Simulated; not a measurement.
# Ba5Cd2Sb4O2, r2SCAN: a self-consistent calculation at fixed positions

Program: an electronic-structure code (development build), plane waves with its own PAW datasets. The cell is strained, with displaced atoms. It was generated, and needn't be a real material.

## Input

Lengths are in Å, energies in eV and positions fractional. Keys for the starting density, mixing and convergence are left out.

```yaml
crystal:
  lattice:
    - [-0.085862, 4.574884, -0.171019]
    - [8.587015, -2.437695, 0.153816]
    - [-0.456307, 2.606345, -9.122164]
  atoms:
    - { symbol: Ba, position: [0.039344, 0.356531, 0.295147] }
    - { symbol: Ba, position: [0.978869, 0.652688, 0.705711] }
    - { symbol: Ba, position: [0.289467, 0.959961, 0.356009] }
    - { symbol: Ba, position: [0.697508, 0.051337, 0.645795] }
    - { symbol: Ba, position: [0.018197, 0.000259, 0.995677] }
    - { symbol: Cd, position: [0.277707, 0.398474, 0.879092] }
    - { symbol: Cd, position: [0.715859, 0.598225, 0.128188] }
    - { symbol: Sb, position: [0.345576, 0.711334, 0.984459] }
    - { symbol: Sb, position: [0.634223, 0.275604, 0.004266] }
    - { symbol: Sb, position: [0.395764, 0.347759, 0.564027] }
    - { symbol: Sb, position: [0.587564, 0.635465, 0.434734] }
    - { symbol: O, position: [0.114024, 0.949502, 0.691527] }
    - { symbol: O, position: [0.857569, 0.052356, 0.304639] }
kpoints:
  mp_grid: { grid: [4, 2, 2], shift: [0.0, 0.0, 0.5] }
magnetization:
  spin_polarized: false
scf:
  occupations: { method: fermi_dirac }
  lower_state_search: "off"
hamiltonian:
  pseudopotentials: { kind: paw }
  xc: r2scan
basis:
  ecutwfc: 500
```

## Result

- Free energy: -73505.4256 eV per cell, -5654.2635 eV per atom (its zero depends on the PAW datasets)
- Energy extrapolated to zero smearing: -73505.4125 eV per cell
- Valence electrons: 162
- k-points at the start of the run: 8
- Spin: not polarised

Electrons near each atom are the smooth valence density's integral over a sphere (radii in Å: Ba 1.40, Cd 1.40, Sb 1.40, O 0.95). The spheres may overlap, only waves up to 11 Å⁻¹ are summed, and the values aren't ionic charges.

| Atom | Electrons |
|---|---|
| Ba 1 | 7.45 |
| Ba 2 | 7.45 |
| Ba 3 | 7.45 |
| Ba 4 | 7.45 |
| Ba 5 | 7.44 |
| Cd 6 | 18.86 |
| Cd 7 | 18.85 |
| Sb 8 | 13.33 |
| Sb 9 | 13.34 |
| Sb 10 | 13.28 |
| Sb 11 | 13.29 |
| O 12 | 5.65 |
| O 13 | 5.65 |

Long-wave Fourier components of the smooth valence density, as its integral over the cell times exp(-iG·r), in electrons:

| h k l | d, Å | Re | Im |
|---|---|---|---|
| 0 0 1 | 9.015 | 18.2 | 0.53 |
| 0 1 0 | 8.528 | -27.5 | -1.84 |
| 0 1 -1 | 6.362 | -23.5 | -1.09 |
| 0 1 1 | 6.041 | -3.81 | 1.49 |
| 0 0 2 | 4.508 | 24.0 | 1.99 |
| 1 -1 1 | 4.402 | -11.2 | -1.31 |
| 1 0 1 | 4.305 | 25.9 | -0.01 |
| 0 2 0 | 4.264 | 4.16 | -2.69 |
| 1 -1 0 | 4.235 | 29.6 | -0.61 |
| 1 0 0 | 4.197 | -17.9 | -2.67 |
| 0 1 -2 | 4.073 | -20.4 | -0.89 |
| 0 2 -1 | 3.934 | 10.3 | 2.47 |
| 0 1 2 | 3.903 | -6.29 | -2.62 |
| 0 2 1 | 3.780 | -31.3 | -3.01 |

This state isn't known to be the ground state.
